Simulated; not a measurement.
# N4Al8C3, r2SCAN: a self-consistent calculation at fixed positions

Program: an electronic-structure code (development build), plane waves with its own PAW datasets. The cell is a slab in vacuum. It was generated, and needn't be a real material.

## Input

Lengths are in Å, energies in eV and positions fractional. Keys for the starting density, mixing and convergence are left out.

```yaml
crystal:
  lattice:
    - [3.236631, 0.0, 0.0]
    - [-1.582482, 18.517014, 0.0]
    - [0.0, 0.0, 15.378713]
  atoms:
    - { symbol: "N", position: [0.400584, 0.294663, 0.105615] }
    - { symbol: "N", position: [0.107173, 0.699553, 0.069909] }
    - { symbol: Al, position: [0.45148, 0.44139, 0.114441] }
    - { symbol: Al, position: [0.02167, 0.551444, 0.062751] }
    - { symbol: "N", position: [0.844242, 0.163412, 0.039277] }
    - { symbol: "N", position: [0.671277, 0.830357, 0.14154] }
    - { symbol: Al, position: [0.924971, 0.325193, 0.046743] }
    - { symbol: Al, position: [0.5843, 0.663112, 0.13983] }
    - { symbol: C, position: [0.95402, 0.432196, 0.05233] }
    - { symbol: C, position: [0.580916, 0.561677, 0.121853] }
    - { symbol: Al, position: [0.769804, 0.059357, 0.038755] }
    - { symbol: Al, position: [0.718952, 0.939198, 0.1514] }
    - { symbol: Al, position: [0.340165, 0.187859, 0.104287] }
    - { symbol: Al, position: [0.147928, 0.810367, 0.080958] }
    - { symbol: C, position: [0.248013, 0.993527, 0.087992] }
kpoints:
  mp_grid: { grid: [6, 1, 1], shift: [0.0, 0.5, 0.0] }
magnetization:
  spin_polarized: false
scf:
  occupations: { method: fermi_dirac }
  lower_state_search: "off"
hamiltonian:
  pseudopotentials: { kind: paw }
  xc: r2scan
basis:
  ecutwfc: 500
```

## Result

- Free energy: -6612.4323 eV per cell, -440.8288 eV per atom (its zero depends on the PAW datasets)
- Energy extrapolated to zero smearing: -6612.3931 eV per cell
- Valence electrons: 56
- k-points at the start of the run: 4
- Spin: not polarised

Electrons near each atom are the smooth valence density's integral over a sphere (radii in Å: N 1.02, Al 1.40, C 1.06). The spheres may overlap, only waves up to 11 Å⁻¹ are summed, and the values aren't ionic charges.

| Atom | Electrons |
|---|---|
| N 1 | 4.89 |
| N 2 | 4.74 |
| Al 3 | 2.70 |
| Al 4 | 2.85 |
| N 5 | 4.87 |
| N 6 | 4.87 |
| Al 7 | 2.61 |
| Al 8 | 2.42 |
| C 9 | 3.94 |
| C 10 | 4.03 |
| Al 11 | 2.25 |
| Al 12 | 2.15 |
| Al 13 | 2.51 |
| Al 14 | 2.56 |
| C 15 | 3.64 |

Long-wave Fourier components of the smooth valence density, as its integral over the cell times exp(-iG·r), in electrons:

| h k l | d, Å | Re | Im |
|---|---|---|---|
| 0 1 0 | 18.517 | -2.09 | -0.10 |
| 0 0 1 | 15.379 | 44.5 | -28.2 |
| 0 1 1 | 11.831 | 1.06 | -1.11 |
| 0 1 -1 | 11.831 | -5.03 | -3.08 |
| 0 2 0 | 9.258 | -2.47 | 0.05 |
| 0 2 1 | 7.932 | -0.11 | 0.18 |
| 0 2 -1 | 7.932 | -4.00 | -2.62 |
| 0 0 2 | 7.689 | 18.9 | -39.9 |
| 0 1 2 | 7.101 | 1.13 | -3.74 |
| 0 1 -2 | 7.101 | -3.81 | -7.85 |
| 0 3 0 | 6.172 | -0.95 | 0.36 |
| 0 2 2 | 5.915 | 0.82 | -1.46 |
| 0 2 -2 | 5.915 | -2.59 | -6.03 |
| 0 3 1 | 5.728 | 2.28 | -0.80 |

This state isn't known to be the ground state.
